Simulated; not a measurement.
# SiRuF6, PBE: a self-consistent calculation at fixed positions

Program: an electronic-structure code (development build), plane waves with its own PAW datasets. The cell is disordered. It was generated, and needn't be a real material.

## Input

Lengths are in Å, energies in eV and positions fractional. Keys for the starting density, mixing and convergence are left out.

```yaml
crystal:
  lattice:
    - [4.472091, -0.249519, -0.784292]
    - [-0.410119, 4.975467, 0.154076]
    - [0.788846, -0.008426, 4.682549]
  atoms:
    - { symbol: Si, position: [0.720111, 0.956547, 0.088481] }
    - { symbol: Ru, position: [0.190053, 0.755605, 0.692604] }
    - { symbol: F, position: [0.485372, 0.281178, 0.736378] }
    - { symbol: F, position: [0.727827, 0.017249, 0.581997] }
    - { symbol: F, position: [0.766655, 0.469464, 0.020006] }
    - { symbol: F, position: [0.047141, 0.241218, 0.787273] }
    - { symbol: F, position: [0.268532, 0.16223, 0.138952] }
    - { symbol: F, position: [0.410755, 0.546262, 0.234829] }
kpoints:
  mp_grid: { grid: [4, 4, 4], shift: [0.5, 0.5, 0.5] }
magnetization:
  spin_polarized: false
scf:
  occupations: { method: fermi_dirac }
  lower_state_search: "off"
hamiltonian:
  pseudopotentials: { kind: paw }
  xc: pbe
basis:
  ecutwfc: 420
```

## Result

- Free energy: -11346.6815 eV per cell, -1418.3352 eV per atom (its zero depends on the PAW datasets)
- Energy extrapolated to zero smearing: -11346.4438 eV per cell
- Valence electrons: 62
- k-points at the start of the run: 32
- Spin: not polarised

Electrons near each atom are the smooth valence density's integral over a sphere (radii in Å: Si 1.40, Ru 1.40, F 0.96). The spheres may overlap, only waves up to 11 Å⁻¹ are summed, and the values aren't ionic charges.

| Atom | Electrons |
|---|---|
| Si 1 | 2.41 |
| Ru 2 | 14.16 |
| F 3 | 6.49 |
| F 4 | 6.56 |
| F 5 | 6.52 |
| F 6 | 6.53 |
| F 7 | 6.53 |
| F 8 | 6.51 |

Long-wave Fourier components of the smooth valence density, as its integral over the cell times exp(-iG·r), in electrons:

| h k l | d, Å | Re | Im |
|---|---|---|---|
| 0 1 0 | 4.944 | -1.10 | -4.80 |
| 0 0 1 | 4.748 | 3.69 | 14.2 |
| 1 0 0 | 4.502 | -2.37 | -9.12 |
| 1 -1 0 | 3.590 | -0.81 | -2.35 |
| 0 1 1 | 3.449 | -8.61 | -2.05 |
| 0 1 -1 | 3.401 | -7.62 | -13.3 |
| 1 0 -1 | 3.274 | -1.46 | -7.34 |
| 1 0 1 | 3.260 | 2.80 | 8.68 |
| 1 1 0 | 3.118 | 8.67 | 3.31 |
| 1 -1 -1 | 2.883 | 3.48 | 4.04 |
| 1 -1 1 | 2.844 | 8.10 | -19.2 |
| 1 1 1 | 2.613 | -11.2 | -7.17 |
| 1 1 -1 | 2.599 | 0.80 | -17.9 |
| 0 2 0 | 2.472 | -5.75 | -4.00 |

This state isn't known to be the ground state.
